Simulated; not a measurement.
# Mn2Co4O8, PBE +U: a self-consistent calculation at fixed positions

Program: an electronic-structure code (development build), plane waves with its own PAW datasets. The cell is a known structure type with other elements put in, at an estimated volume. It was generated, and needn't be a real material.

## Input

Lengths are in Å, energies in eV and positions fractional. Keys for the starting density, mixing and convergence are left out.

```yaml
crystal:
  lattice:
    - [0.0, 4.0611128, 4.0611128]
    - [4.0611128, 0.0, 4.0611128]
    - [4.0611128, 4.0611128, 0.0]
  atoms:
    - { symbol: Mn, position: [0.125, 0.125, 0.125] }
    - { symbol: Mn, position: [0.875, 0.875, 0.875] }
    - { symbol: Co, position: [0.5, 0.5, 0.5] }
    - { symbol: Co, position: [0.0, 0.5, 0.5] }
    - { symbol: Co, position: [0.5, 0.5, 0.0] }
    - { symbol: Co, position: [0.5, 0.0, 0.5] }
    - { symbol: O, position: [0.2607, 0.2607, 0.2607] }
    - { symbol: O, position: [0.2821, 0.7393, 0.7393] }
    - { symbol: O, position: [0.2607, 0.2607, 0.7179] }
    - { symbol: O, position: [0.7393, 0.2821, 0.7393] }
    - { symbol: O, position: [0.7179, 0.2607, 0.2607] }
    - { symbol: O, position: [0.7393, 0.7393, 0.7393] }
    - { symbol: O, position: [0.2607, 0.7179, 0.2607] }
    - { symbol: O, position: [0.7393, 0.7393, 0.2821] }
kpoints:
  mp_grid: { grid: [4, 4, 4], shift: [0.0, 0.0, 0.0] }
magnetization:
  spin_polarized: true
scf:
  occupations: { method: fermi_dirac }
hamiltonian:
  pseudopotentials: { kind: paw }
  xc: pbe
  hubbard:
    projectors: all-electron-ortho-atomic
    sites:
      - { species: Co, l: d, u: 7.8, j: 0.87 }
      - { species: Mn, l: d, u: 3.22, j: 0.9 }
basis:
  ecutwfc: 420
```

## Result

- Free energy: -32825.0110 eV per cell, -2344.6436 eV per atom (its zero depends on the PAW datasets)
- Energy extrapolated to zero smearing: -32824.9044 eV per cell
- Valence electrons: 146
- k-points at the start of the run: 36 (the crystal's symmetry wasn't imposed)
- Spin: collinear
- Total spin moment of the cell: about 18.0 μB

Electrons near each atom are the smooth valence density's integral over a sphere (radii in Å: Mn 1.40, Co 1.39, O 0.95). The spheres may overlap, only waves up to 11 Å⁻¹ are summed, and the values aren't ionic charges. The spin moments are the program's own, from other spheres that don't overlap.

| Atom | Electrons | Spin moment, μB |
|---|---|---|
| Mn 1 | 14.96 | 3.37 |
| Mn 2 | 14.96 | 3.37 |
| Co 3 | 17.41 | 2.38 |
| Co 4 | 17.41 | 2.38 |
| Co 5 | 17.40 | 2.37 |
| Co 6 | 17.40 | 2.37 |
| O 7 | 5.79 | -0.08 |
| O 8 | 5.79 | -0.09 |
| O 9 | 5.80 | -0.07 |
| O 10 | 5.80 | -0.07 |
| O 11 | 5.79 | -0.09 |
| O 12 | 5.79 | -0.08 |
| O 13 | 5.80 | -0.07 |
| O 14 | 5.80 | -0.07 |

Long-wave Fourier components of the smooth valence density, as its integral over the cell times exp(-iG·r), in electrons:

| h k l | d, Å | Re | Im |
|---|---|---|---|
| 0 0 1 | 4.689 | -15.9 | 0.00 |
| 0 1 0 | 4.689 | -15.9 | 0.00 |
| 1 0 0 | 4.689 | -16.0 | 0.00 |
| 1 1 1 | 4.689 | 16.0 | 0.00 |
| 0 1 -1 | 2.872 | 20.5 | 0.00 |
| 1 0 -1 | 2.872 | 20.6 | 0.00 |
| 1 1 2 | 2.872 | -20.6 | 0.00 |
| 1 2 1 | 2.872 | -20.6 | 0.00 |
| 1 -1 0 | 2.872 | 20.6 | 0.00 |
| 2 1 1 | 2.872 | -20.5 | 0.00 |
| 0 1 2 | 2.449 | -33.9 | 0.00 |
| 0 2 1 | 2.449 | -33.9 | 0.00 |
| 1 0 2 | 2.449 | -33.8 | 0.00 |
| 1 1 -1 | 2.449 | 33.9 | 0.00 |

This state isn't known to be the ground state.
